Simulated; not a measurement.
# O6LaBa2Sc, r2SCAN: a self-consistent calculation at fixed positions

Program: an electronic-structure code (development build), plane waves with its own PAW datasets. The cell is a known structure type with other elements put in, at an estimated volume. It was generated, and needn't be a real material.

## Input

Lengths are in Å, energies in eV and positions fractional. Keys for the starting density, mixing and convergence are left out.

```yaml
crystal:
  lattice:
    - [0.0, 4.312408, 4.312408]
    - [4.312408, 0.0, 4.312408]
    - [4.312408, 4.312408, 0.0]
  atoms:
    - { symbol: O, position: [0.75, 0.25, 0.25] }
    - { symbol: O, position: [0.25, 0.75, 0.25] }
    - { symbol: O, position: [0.25, 0.75, 0.75] }
    - { symbol: O, position: [0.75, 0.25, 0.75] }
    - { symbol: O, position: [0.25, 0.25, 0.75] }
    - { symbol: O, position: [0.75, 0.75, 0.25] }
    - { symbol: La, position: [0.5, 0.5, 0.5] }
    - { symbol: Ba, position: [0.25, 0.25, 0.25] }
    - { symbol: Ba, position: [0.75, 0.75, 0.75] }
    - { symbol: Sc, position: [0.0, 0.0, 0.0] }
kpoints:
  mp_grid: { grid: [4, 4, 4], shift: [0.0, 0.0, 0.0] }
magnetization:
  spin_polarized: false
scf:
  occupations: { method: cold, width: 0.1562 }
  lower_state_search: "off"
hamiltonian:
  pseudopotentials: { kind: paw }
  xc: r2scan
basis:
  ecutwfc: 500
```

## Result

- Free energy: -23757.6945 eV per cell, -2375.7694 eV per atom (its zero depends on the PAW datasets)
- Energy extrapolated to zero smearing: -23757.6931 eV per cell
- Valence electrons: 78
- k-points at the start of the run: 8
- Spin: not polarised

Electrons near each atom are the smooth valence density's integral over a sphere (radii in Å: O 0.95, La 1.40, Ba 1.40, Sc 1.40). The spheres may overlap, only waves up to 11 Å⁻¹ are summed, and the values aren't ionic charges.

| Atom | Electrons |
|---|---|
| O 1 | 5.66 |
| O 2 | 5.66 |
| O 3 | 5.66 |
| O 4 | 5.66 |
| O 5 | 5.66 |
| O 6 | 5.66 |
| La 7 | 8.90 |
| Ba 8 | 7.30 |
| Ba 9 | 7.30 |
| Sc 10 | 9.81 |

Long-wave Fourier components of the smooth valence density, as its integral over the cell times exp(-iG·r), in electrons:

| h k l | d, Å | Re | Im |
|---|---|---|---|
| 0 1 0 | 4.979 | 1.19 | 0.00 |
| 1 0 0 | 4.979 | 1.19 | 0.00 |
| 0 0 1 | 4.979 | 1.19 | 0.00 |
| 1 1 1 | 4.979 | 1.19 | 0.00 |
| 1 1 0 | 4.312 | 14.0 | 0.00 |
| 0 1 1 | 4.312 | 14.0 | 0.00 |
| 1 0 1 | 4.312 | 14.0 | 0.00 |
| 1 -1 0 | 3.049 | 8.35 | 0.00 |
| 0 1 -1 | 3.049 | 8.35 | 0.00 |
| 1 0 -1 | 3.049 | 8.35 | 0.00 |
| 1 1 2 | 3.049 | 8.35 | 0.00 |
| 1 2 1 | 3.049 | 8.35 | 0.00 |
| 2 1 1 | 3.049 | 8.35 | 0.00 |
| 1 2 0 | 2.600 | 2.39 | 0.00 |

This state isn't known to be the ground state.
